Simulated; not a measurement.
# Sn2I2, a composed functional: a self-consistent calculation at fixed positions

Program: an electronic-structure code (development build), plane waves with its own PAW datasets. The cell is a known structure type with other elements put in, then strained and with its atoms displaced. It was generated, and needn't be a real material.

## Input

Lengths are in Å, energies in eV and positions fractional. Keys for the starting density, mixing and convergence are left out.

```yaml
crystal:
  lattice:
    - [4.826079, -0.003708, -0.007952]
    - [2.418021, -6.382024, -0.016429]
    - [0.00822, -0.009584, -4.982736]
  atoms:
    - { symbol: Sn, position: [0.427761, 0.20279, 0.774898] }
    - { symbol: Sn, position: [0.566305, 0.771512, 0.264018] }
    - { symbol: I, position: [0.12111, 0.718358, 0.716815] }
    - { symbol: I, position: [0.835547, 0.284184, 0.25179] }
kpoints:
  mp_grid: { grid: [4, 3, 4], shift: [0.5, 0.0, 0.5] }
magnetization:
  spin_polarized: false
scf:
  occupations: { method: fermi_dirac }
  lower_state_search: "off"
hamiltonian:
  pseudopotentials: { kind: paw }
  xc: { exchange: r2scan, correlation: pbe }
basis:
  ecutwfc: 500
```

## Result

- Free energy: -27130.9032 eV per cell, -6782.7258 eV per atom (its zero depends on the PAW datasets)
- Energy extrapolated to zero smearing: -27130.8559 eV per cell
- Valence electrons: 62
- k-points at the start of the run: 24
- Spin: not polarised

Electrons near each atom are the smooth valence density's integral over a sphere (radii in Å: Sn 1.40, I 1.40). The spheres may overlap, only waves up to 11 Å⁻¹ are summed, and the values aren't ionic charges.

| Atom | Electrons |
|---|---|
| Sn 1 | 11.91 |
| Sn 2 | 11.93 |
| I 3 | 15.03 |
| I 4 | 15.03 |

Long-wave Fourier components of the smooth valence density, as its integral over the cell times exp(-iG·r), in electrons:

| h k l | d, Å | Re | Im |
|---|---|---|---|
| 0 1 0 | 6.380 | -0.94 | 0.48 |
| 0 0 1 | 4.983 | -2.26 | -0.37 |
| 1 1 0 | 4.516 | 3.87 | 0.87 |
| 1 0 0 | 4.512 | -2.89 | 1.86 |
| 0 1 1 | 3.934 | -4.06 | -2.91 |
| 0 1 -1 | 3.920 | 5.77 | -6.38 |
| 1 1 1 | 3.354 | -32.3 | -3.85 |
| 1 0 1 | 3.347 | 22.0 | 2.93 |
| 1 0 -1 | 3.342 | -26.5 | -1.83 |
| 1 1 -1 | 3.339 | 28.6 | 3.40 |
| 1 2 0 | 3.193 | -7.91 | -0.32 |
| 0 2 0 | 3.190 | -34.5 | -2.12 |
| 1 -1 0 | 3.188 | -15.1 | -2.95 |
| 1 2 1 | 2.695 | -17.3 | -2.06 |

This state isn't known to be the ground state.
